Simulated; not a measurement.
# ZnGeLi2, r2SCAN: a self-consistent calculation at fixed positions

Program: an electronic-structure code (development build), plane waves with its own PAW datasets. The cell matches entry 1528672 of the Crystallography Open Database, at 1.001 times its volume per atom.

## Input

Lengths are in Å, energies in eV and positions fractional. Keys for the starting density, mixing and convergence are left out.

```yaml
crystal:
  lattice:
    - [0.0, 3.057852, 3.057852]
    - [3.057852, 0.0, 3.057852]
    - [3.057852, 3.057852, 0.0]
  atoms:
    - { symbol: Zn, position: [0.75, 0.75, 0.75] }
    - { symbol: Ge, position: [0.5, 0.5, 0.5] }
    - { symbol: Li, position: [0.0, 0.0, 0.0] }
    - { symbol: Li, position: [0.25, 0.25, 0.25] }
kpoints:
  mp_grid: { grid: [5, 5, 5], shift: [0.0, 0.0, 0.0] }
magnetization:
  spin_polarized: false
scf:
  occupations: { method: gaussian, width: 0.1142 }
  lower_state_search: "off"
hamiltonian:
  pseudopotentials: { kind: paw }
  xc: r2scan
basis:
  ecutwfc: 500
```

## Result

- Free energy: -8040.2132 eV per cell, -2010.0533 eV per atom (its zero depends on the PAW datasets)
- Energy extrapolated to zero smearing: -8040.2131 eV per cell
- Valence electrons: 32
- k-points at the start of the run: 10
- Spin: not polarised

Electrons near each atom are the smooth valence density's integral over a sphere (radii in Å: Zn 1.40, Ge 1.40, Li 1.40). The spheres may overlap, only waves up to 11 Å⁻¹ are summed, and the values aren't ionic charges.

| Atom | Electrons |
|---|---|
| Zn 1 | 11.34 |
| Ge 2 | 13.05 |
| Li 3 | 2.78 |
| Li 4 | 2.89 |

Long-wave Fourier components of the smooth valence density, as the integral over the cell of the density times exp(-iG·r), in electrons:

| h k l | d, Å | Re | Im |
|---|---|---|---|
| 0 0 1 | 3.531 | -8.63 | 7.16 |
| 0 1 0 | 3.531 | -8.63 | 7.16 |
| 1 0 0 | 3.531 | -8.63 | 7.16 |
| 1 1 1 | 3.531 | -8.63 | -7.16 |
| 0 1 1 | 3.058 | 1.28 | 0.00 |
| 1 0 1 | 3.058 | 1.28 | 0.00 |
| 1 1 0 | 3.058 | 1.28 | 0.00 |
| 0 1 -1 | 2.162 | 17.5 | 0.00 |
| 1 0 -1 | 2.162 | 17.5 | 0.00 |
| 1 1 2 | 2.162 | 17.5 | 0.00 |
| 1 2 1 | 2.162 | 17.5 | 0.00 |
| 1 -1 0 | 2.162 | 17.5 | 0.00 |
| 2 1 1 | 2.162 | 17.5 | 0.00 |
| 0 1 2 | 1.844 | -5.32 | -4.49 |

This state isn't known to be the ground state.
